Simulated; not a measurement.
# In4As4Ca2, PBE: a self-consistent calculation at fixed positions

Program: an electronic-structure code (development build), plane waves with its own PAW datasets. The cell is strained, with displaced atoms. It was generated, and needn't be a real material.

## Input

Lengths are in Å, energies in eV and positions fractional. Keys for the starting density, mixing and convergence are left out.

```yaml
crystal:
  lattice:
    - [4.15736, 0.003727, 0.002483]
    - [-2.075452, 3.596683, -0.002574]
    - [0.01061, -0.006574, 17.75396]
  atoms:
    - { symbol: In, position: [0.300953, 0.658188, 0.168148] }
    - { symbol: In, position: [0.648238, 0.383134, 0.679833] }
    - { symbol: In, position: [0.284282, 0.65866, 0.327159] }
    - { symbol: In, position: [0.629452, 0.238883, 0.820114] }
    - { symbol: As, position: [0.351739, 0.729841, 0.600865] }
    - { symbol: As, position: [0.706132, 0.382778, 0.104209] }
    - { symbol: As, position: [0.297049, 0.645179, 0.892041] }
    - { symbol: As, position: [0.677306, 0.34736, 0.390191] }
    - { symbol: Ca, position: [0.045028, 0.056646, 0.014545] }
    - { symbol: Ca, position: [0.993124, 0.00389, 0.494846] }
kpoints:
  mp_grid: { grid: [5, 5, 1], shift: [0.0, 0.0, 0.0] }
magnetization:
  spin_polarized: false
scf:
  occupations: { method: fermi_dirac, width: 0.0424 }
  lower_state_search: "off"
hamiltonian:
  pseudopotentials: { kind: paw }
  xc: pbe
basis:
  ecutwfc: 420
```

## Result

- Free energy: -45454.1620 eV per cell, -4545.4162 eV per atom (its zero depends on the PAW datasets)
- Energy extrapolated to zero smearing: -45454.1594 eV per cell
- Valence electrons: 132
- k-points at the start of the run: 13
- Spin: not polarised

Electrons near each atom are the smooth valence density's integral over a sphere (radii in Å: In 1.40, As 1.40, Ca 1.40). The spheres may overlap, only waves up to 11 Å⁻¹ are summed, and the values aren't ionic charges.

| Atom | Electrons |
|---|---|
| In 1 | 11.56 |
| In 2 | 11.50 |
| In 3 | 11.54 |
| In 4 | 11.56 |
| As 5 | 14.10 |
| As 6 | 14.30 |
| As 7 | 14.11 |
| As 8 | 14.24 |
| Ca 9 | 8.46 |
| Ca 10 | 8.43 |

Long-wave Fourier components of the smooth valence density, as its integral over the cell times exp(-iG·r), in electrons:

| h k l | d, Å | Re | Im |
|---|---|---|---|
| 0 0 1 | 17.754 | 0.21 | -0.88 |
| 0 0 2 | 8.877 | 3.38 | -0.89 |
| 0 0 3 | 5.918 | -0.71 | -6.19 |
| 0 0 4 | 4.439 | -41.3 | -5.64 |
| 1 0 0 | 3.603 | -21.4 | -3.75 |
| 0 1 0 | 3.599 | -26.2 | 1.03 |
| 1 -1 0 | 3.597 | -31.5 | -3.32 |
| 0 0 5 | 3.551 | -1.65 | 1.43 |
| 1 0 1 | 3.531 | 1.59 | -10.4 |
| 1 0 -1 | 3.530 | 4.74 | 4.97 |
| 0 1 -1 | 3.527 | -6.32 | -10.2 |
| 1 -1 1 | 3.526 | 0.72 | 2.37 |
| 0 1 1 | 3.526 | -0.51 | 2.21 |
| 1 -1 -1 | 3.525 | -1.98 | 2.09 |

This state isn't known to be the ground state.
